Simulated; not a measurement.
# Te4Sm4, a composed functional: a self-consistent calculation at fixed positions

Program: an electronic-structure code (development build), plane waves with its own PAW datasets. The cell is a slab in vacuum. It was generated, and needn't be a real material.

## Input

Lengths are in Å, energies in eV and positions fractional. Keys for the starting density, mixing and convergence are left out.

```yaml
crystal:
  lattice:
    - [4.583539, 0.0, 0.0]
    - [2.331773, 3.939576, 0.0]
    - [0.0, 0.0, 30.1157102]
  atoms:
    - { symbol: Te, position: [0.591489, 0.596111, 0.28224471] }
    - { symbol: Te, position: [0.850687, 0.954444, 0.40682719] }
    - { symbol: Te, position: [0.27618, 0.259112, 0.52972641] }
    - { symbol: Te, position: [0.576885, 0.653251, 0.65494483] }
    - { symbol: Sm, position: [0.258883, 0.304076, 0.34176758] }
    - { symbol: Sm, position: [0.56428, 0.63238, 0.45992942] }
    - { symbol: Sm, position: [0.913697, 0.990425, 0.59490516] }
    - { symbol: Sm, position: [0.273106, 0.305843, 0.71775529] }
kpoints:
  mp_grid: { grid: [5, 5, 1], shift: [0.0, 0.0, 0.0] }
magnetization:
  spin_polarized: false
scf:
  occupations: { method: fermi_dirac }
  lower_state_search: "off"
hamiltonian:
  pseudopotentials: { kind: paw }
  xc: { exchange: { b88: 0.48, pbe: 0.52 }, correlation: pbe }
efield:
  axis: 3
  dipole_correction: true
  amplitude: 0.244
basis:
  ecutwfc: 420
```

## Result

- Free energy: -60984.1102 eV per cell, -7623.0138 eV per atom (its zero depends on the PAW datasets)
- Energy extrapolated to zero smearing: -60982.3624 eV per cell
- Valence electrons: 128
- k-points at the start of the run: 13
- Spin: not polarised

Electrons near each atom are the smooth valence density's integral over a sphere (radii in Å: Te 1.40, Sm 1.40). The spheres may overlap, only waves up to 11 Å⁻¹ are summed, and the values aren't ionic charges.

| Atom | Electrons |
|---|---|
| Te 1 | 14.10 |
| Te 2 | 14.29 |
| Te 3 | 14.19 |
| Te 4 | 14.22 |
| Sm 5 | 13.63 |
| Sm 6 | 13.70 |
| Sm 7 | 13.67 |
| Sm 8 | 13.64 |

Long-wave Fourier components of the smooth valence density, as the integral over the cell of the density times exp(-iG·r), in electrons:

| h k l | d, Å | Re | Im |
|---|---|---|---|
| 0 0 1 | 30.116 | -81.4 | -1.13 |
| 0 0 2 | 15.058 | -0.73 | 1.37 |
| 0 0 3 | 10.039 | 29.0 | -1.18 |
| 0 0 4 | 7.529 | -2.52 | 2.01 |
| 0 0 5 | 6.023 | -14.3 | -3.57 |
| 0 0 6 | 5.019 | -2.12 | 3.37 |
| 0 0 7 | 4.302 | 15.9 | -0.23 |
| 1 1 0 | 3.979 | -8.42 | -3.53 |
| 1 1 1 | 3.945 | -0.26 | -5.61 |
| 1 1 -1 | 3.945 | 5.58 | 2.70 |
| 1 0 0 | 3.944 | -17.8 | -1.91 |
| 0 1 0 | 3.940 | -9.37 | -3.79 |
| 1 0 1 | 3.911 | 14.7 | 2.01 |
| 1 0 -1 | 3.911 | -1.74 | -5.12 |

This state isn't known to be the ground state. Spin polarisation was switched off, and a magnetic state may lie much lower.
